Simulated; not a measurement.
# AuO6Pr3Hg, r2SCAN: a self-consistent calculation at fixed positions

Program: an electronic-structure code (development build), plane waves with its own PAW datasets. The cell is a crystal's, with a point defect. It was generated, and needn't be a real material.

## Input

Lengths are in Å, energies in eV and positions fractional. Keys for the starting density, mixing and convergence are left out.

```yaml
crystal:
  lattice:
    - [3.971202, 0.016778, -0.031494]
    - [-0.060722, 5.954812, -0.009892]
    - [-1.752002, -0.165916, 7.3243]
  atoms:
    - { symbol: Au, position: [0.009228, 0.999317, 0.992131] }
    - { symbol: O, position: [0.136539, 0.799896, 0.788387] }
    - { symbol: O, position: [0.878727, 0.200952, 0.212347] }
    - { symbol: O, position: [0.15942, 0.307935, 0.880132] }
    - { symbol: O, position: [0.832573, 0.699413, 0.10646] }
    - { symbol: Pr, position: [0.002578, 0.998887, 0.503228] }
    - { symbol: Pr, position: [0.387535, 0.480606, 0.233076] }
    - { symbol: Pr, position: [0.616413, 0.5175, 0.764642] }
    - { symbol: O, position: [0.495618, 0.740979, 0.476588] }
    - { symbol: O, position: [0.533032, 0.265108, 0.530503] }
    - { symbol: Hg, position: [0.51759, 0.900413, 0.156274] }
kpoints:
  mp_grid: { grid: [5, 3, 3], shift: [0.5, 0.5, 0.0] }
magnetization:
  spin_polarized: false
scf:
  occupations: { method: gaussian, width: 0.0867 }
  lower_state_search: standard
hamiltonian:
  pseudopotentials: { kind: paw }
  xc: r2scan
basis:
  ecutwfc: 500
```

## Result

- Free energy: -51249.3940 eV per cell, -4659.0358 eV per atom (its zero depends on the PAW datasets)
- Energy extrapolated to zero smearing: -51249.3287 eV per cell
- Valence electrons: 114
- k-points at the start of the run: 23
- Spin: not polarised

Electrons near each atom are the smooth valence density's integral over a sphere (radii in Å: Au 1.40, O 0.95, Pr 1.40, Hg 1.40). The spheres may overlap, only waves up to 11 Å⁻¹ are summed, and the values aren't ionic charges.

| Atom | Electrons |
|---|---|
| Au 1 | 18.44 |
| O 2 | 5.64 |
| O 3 | 5.66 |
| O 4 | 5.60 |
| O 5 | 5.83 |
| Pr 6 | 10.32 |
| Pr 7 | 10.40 |
| Pr 8 | 10.31 |
| O 9 | 5.66 |
| O 10 | 5.66 |
| Hg 11 | 19.69 |

Long-wave Fourier components of the smooth valence density, as its integral over the cell times exp(-iG·r), in electrons:

| h k l | d, Å | Re | Im |
|---|---|---|---|
| 0 0 1 | 7.310 | 18.8 | -13.4 |
| 0 1 0 | 5.953 | 19.6 | 10.3 |
| 0 1 -1 | 4.670 | 6.63 | 15.8 |
| 0 1 1 | 4.564 | 15.2 | -4.76 |
| 1 0 0 | 3.855 | -2.49 | 1.35 |
| 1 0 -1 | 3.809 | 8.69 | -13.6 |
| 0 0 2 | 3.655 | 3.14 | -12.6 |
| 1 -1 0 | 3.253 | 20.0 | 8.27 |
| 1 1 0 | 3.219 | 16.4 | -8.04 |
| 1 1 -1 | 3.210 | -5.33 | -14.2 |
| 1 -1 -1 | 3.207 | -13.6 | -4.01 |
| 0 1 -2 | 3.148 | 13.7 | 6.80 |
| 1 0 1 | 3.115 | 17.4 | 10.7 |
| 0 1 2 | 3.083 | 29.6 | -10.4 |

This state isn't known to be the ground state.
